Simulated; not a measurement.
# LuBa, a composed functional: a self-consistent calculation at fixed positions

Program: an electronic-structure code (development build), plane waves with its own PAW datasets. The cell is a known structure type with other elements put in, then strained and with its atoms displaced. It was generated, and needn't be a real material.

## Input

Lengths are in Å, energies in eV and positions fractional. Keys for the starting density, mixing and convergence are left out.

```yaml
crystal:
  lattice:
    - [4.47678, -0.058907, -0.072825]
    - [-0.058907, 4.335426, -0.137554]
    - [-0.072825, -0.137554, 4.261198]
  atoms:
    - { symbol: Lu, position: [0.984475, 0.003246, 0.000525] }
    - { symbol: Ba, position: [0.52316, 0.490377, 0.488456] }
kpoints:
  mp_grid: { grid: [4, 4, 4], shift: [0.5, 0.5, 0.0] }
magnetization:
  spin_polarized: false
scf:
  occupations: { method: fermi_dirac }
  lower_state_search: "off"
hamiltonian:
  pseudopotentials: { kind: paw }
  xc: { exchange: { b88: 0.68, pbe: 0.32 }, correlation: lda }
basis:
  ecutwfc: 420
```

## Result

- Free energy: -20867.9573 eV per cell, -10433.9786 eV per atom (its zero depends on the PAW datasets)
- Energy extrapolated to zero smearing: -20867.8995 eV per cell
- Valence electrons: 35
- k-points at the start of the run: 32
- Spin: not polarised

Electrons near each atom are the smooth valence density's integral over a sphere (radii in Å: Lu 1.40, Ba 1.40). The spheres may overlap, only waves up to 11 Å⁻¹ are summed, and the values aren't ionic charges.

| Atom | Electrons |
|---|---|
| Lu 1 | 22.76 |
| Ba 2 | 7.44 |

Long-wave Fourier components of the smooth valence density, as its integral over the cell times exp(-iG·r), in electrons:

| h k l | d, Å | Re | Im |
|---|---|---|---|
| 1 0 0 | 4.473 | 14.6 | 2.85 |
| 0 1 0 | 4.327 | 14.6 | -0.76 |
| 0 0 1 | 4.253 | 14.6 | -0.47 |
| 1 -1 0 | 3.155 | 21.1 | 1.33 |
| 1 0 -1 | 3.137 | 21.0 | 0.97 |
| 0 1 -1 | 3.136 | 21.2 | -0.34 |
| 1 1 0 | 3.067 | 20.7 | 1.04 |
| 1 0 1 | 3.030 | 20.6 | 1.36 |
| 0 1 1 | 2.940 | 20.1 | 0.04 |
| 1 1 -1 | 2.574 | 13.0 | 1.63 |
| 1 -1 1 | 2.562 | 12.9 | 2.08 |
| 1 -1 -1 | 2.507 | 12.8 | 2.46 |
| 1 1 1 | 2.409 | 12.6 | 1.11 |
| 2 0 0 | 2.237 | 15.5 | 2.26 |

This state isn't known to be the ground state.
